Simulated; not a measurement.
# Rh2Zr4, a composed functional: a self-consistent calculation at fixed positions

Program: an electronic-structure code (development build), plane waves with its own PAW datasets. The cell is disordered. It was generated, and needn't be a real material.

## Input

Lengths are in Å, energies in eV and positions fractional. Keys for the starting density, mixing and convergence are left out.

```yaml
crystal:
  lattice:
    - [5.470376, -0.051546, 0.587241]
    - [-0.357064, 4.852376, -1.061768]
    - [0.708335, 0.973147, 4.796839]
  atoms:
    - { symbol: Rh, position: [0.520211, 0.91369, 0.199168] }
    - { symbol: Rh, position: [0.76916, 0.235353, 0.815018] }
    - { symbol: Zr, position: [0.627872, 0.713482, 0.664237] }
    - { symbol: Zr, position: [0.306826, 0.161521, 0.689514] }
    - { symbol: Zr, position: [0.003836, 0.139485, 0.272397] }
    - { symbol: Zr, position: [0.089241, 0.643144, 0.955024] }
kpoints:
  mp_grid: { grid: [4, 4, 4], shift: [0.5, 0.5, 0.0] }
magnetization:
  spin_polarized: false
scf:
  occupations: { method: fermi_dirac }
  lower_state_search: "off"
hamiltonian:
  pseudopotentials: { kind: paw }
  xc: { exchange: { rpbe: 0.33, pbe: 0.67 }, correlation: pbe }
basis:
  ecutwfc: 420
```

## Result

- Free energy: -29554.3693 eV per cell, -4925.7282 eV per atom (its zero depends on the PAW datasets)
- Energy extrapolated to zero smearing: -29554.2504 eV per cell
- Valence electrons: 82
- k-points at the start of the run: 32
- Spin: not polarised

Electrons near each atom are the smooth valence density's integral over a sphere (radii in Å: Rh 1.40, Zr 1.40). The spheres may overlap, only waves up to 11 Å⁻¹ are summed, and the values aren't ionic charges.

| Atom | Electrons |
|---|---|
| Rh 1 | 16.28 |
| Rh 2 | 16.44 |
| Zr 3 | 10.15 |
| Zr 4 | 10.24 |
| Zr 5 | 10.16 |
| Zr 6 | 10.19 |

Long-wave Fourier components of the smooth valence density, as its integral over the cell times exp(-iG·r), in electrons:

| h k l | d, Å | Re | Im |
|---|---|---|---|
| 1 0 0 | 5.309 | -5.24 | 9.03 |
| 0 1 0 | 4.953 | 16.3 | -5.58 |
| 0 0 1 | 4.796 | 9.48 | 9.06 |
| 1 0 1 | 4.087 | -1.61 | 2.02 |
| 1 -1 0 | 3.817 | -13.4 | 11.6 |
| 1 1 0 | 3.454 | -5.83 | -10.8 |
| 0 1 -1 | 3.446 | -11.4 | 14.0 |
| 0 1 1 | 3.445 | 8.05 | -10.4 |
| 1 -1 1 | 3.279 | -6.11 | 1.33 |
| 1 0 -1 | 3.194 | 10.7 | 0.15 |
| 1 1 1 | 3.039 | -0.82 | 15.1 |
| 1 -1 -1 | 2.761 | -24.8 | 0.14 |
| 2 0 0 | 2.654 | 3.24 | -6.60 |
| 1 1 -1 | 2.614 | 7.22 | -0.37 |

This state isn't known to be the ground state.
